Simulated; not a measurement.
# Mo2Sr4O12Co2, PBE +U: a self-consistent calculation at fixed positions

Program: an electronic-structure code (development build), plane waves with its own PAW datasets. The cell is a known structure type with other elements put in, at an estimated volume. It was generated, and needn't be a real material.

## Input

Lengths are in Å, energies in eV and positions fractional. Keys for the starting density, mixing and convergence are left out.

```yaml
crystal:
  lattice:
    - [0.0, 3.89783105, 3.89783105]
    - [7.79566211, 0.0, 7.79566211]
    - [3.89783105, 3.89783105, 0.0]
  atoms:
    - { symbol: Mo, position: [0.0, 0.0, 0.0], spin: 2.0 }
    - { symbol: Mo, position: [0.0, 0.5, 0.0], spin: -2.0 }
    - { symbol: Sr, position: [0.25, 0.125, 0.25] }
    - { symbol: Sr, position: [0.25, 0.625, 0.25] }
    - { symbol: Sr, position: [0.75, 0.375, 0.75] }
    - { symbol: Sr, position: [0.75, 0.875, 0.75] }
    - { symbol: O, position: [0.75, 0.125, 0.25] }
    - { symbol: O, position: [0.75, 0.625, 0.25] }
    - { symbol: O, position: [0.25, 0.375, 0.25] }
    - { symbol: O, position: [0.25, 0.875, 0.25] }
    - { symbol: O, position: [0.25, 0.375, 0.75] }
    - { symbol: O, position: [0.25, 0.875, 0.75] }
    - { symbol: O, position: [0.75, 0.125, 0.75] }
    - { symbol: O, position: [0.75, 0.625, 0.75] }
    - { symbol: O, position: [0.25, 0.125, 0.75] }
    - { symbol: O, position: [0.25, 0.625, 0.75] }
    - { symbol: O, position: [0.75, 0.375, 0.25] }
    - { symbol: O, position: [0.75, 0.875, 0.25] }
    - { symbol: Co, position: [0.5, 0.25, 0.5], spin: 3.0 }
    - { symbol: Co, position: [0.5, 0.75, 0.5], spin: -3.0 }
kpoints:
  mp_grid: { grid: [4, 2, 4], shift: [0.0, 0.5, 0.0] }
magnetization:
  spin_polarized: true
scf:
  occupations: { method: fermi_dirac, width: 0.0797 }
hamiltonian:
  pseudopotentials: { kind: paw }
  xc: pbe
  hubbard:
    projectors: all-electron-ortho-atomic
    sites: [{ species: Co, l: d, u_eff: 3.1 }]
basis:
  ecutwfc: 420
```

## Result

- Free energy: -41162.0624 eV per cell, -2058.1031 eV per atom (its zero depends on the PAW datasets)
- Energy extrapolated to zero smearing: -41162.0616 eV per cell
- Valence electrons: 174
- k-points at the start of the run: 16 (the crystal's symmetry wasn't imposed)
- Spin: collinear
- Total spin moment of the cell: about 0.0 μB

Electrons near each atom are the smooth valence density's integral over a sphere (radii in Å: Mo 1.40, Sr 1.40, O 0.95, Co 1.39). The spheres may overlap, only waves up to 11 Å⁻¹ are summed, and the values aren't ionic charges. The spin moments are the program's own, from other spheres that don't overlap.

| Atom | Electrons | Spin moment, μB |
|---|---|---|
| Mo 1 | 13.58 | 0.00 |
| Mo 2 | 13.58 | 0.00 |
| Sr 3 | 8.05 | 0.00 |
| Sr 4 | 8.05 | 0.00 |
| Sr 5 | 8.05 | 0.00 |
| Sr 6 | 8.05 | 0.00 |
| O 7 | 5.74 | 0.04 |
| O 8 | 5.74 | -0.04 |
| O 9 | 5.74 | 0.04 |
| O 10 | 5.74 | -0.04 |
| O 11 | 5.74 | 0.04 |
| O 12 | 5.74 | -0.04 |
| O 13 | 5.74 | 0.04 |
| O 14 | 5.74 | -0.04 |
| O 15 | 5.74 | 0.04 |
| O 16 | 5.74 | -0.04 |
| O 17 | 5.74 | 0.04 |
| O 18 | 5.74 | -0.04 |
| Co 19 | 17.44 | 2.49 |
| Co 20 | 17.44 | -2.49 |

Long-wave Fourier components of the smooth valence density, as its integral over the cell times exp(-iG·r), in electrons:

| h k l | d, Å | Re | Im |
|---|---|---|---|
| 0 2 0 | 4.501 | -8.55 | 0.00 |
| 1 2 1 | 4.501 | -8.55 | 0.00 |
| 0 0 1 | 4.501 | -8.58 | 0.00 |
| 1 0 0 | 4.501 | -8.58 | 0.00 |
| 0 2 1 | 3.898 | 42.7 | 0.00 |
| 1 2 0 | 3.898 | 42.7 | 0.00 |
| 1 0 1 | 3.898 | 42.7 | 0.00 |
| 0 1 -1 | 3.577 | 0.00 | 0.04 |
| 1 -1 0 | 3.577 | 0.00 | 0.04 |
| 1 4 1 | 2.756 | 37.0 | 0.00 |
| 0 2 -1 | 2.756 | 37.1 | 0.00 |
| 1 -2 0 | 2.756 | 37.1 | 0.00 |
| 1 2 2 | 2.756 | 37.1 | 0.00 |
| 2 2 1 | 2.756 | 37.1 | 0.00 |

This state isn't known to be the ground state.
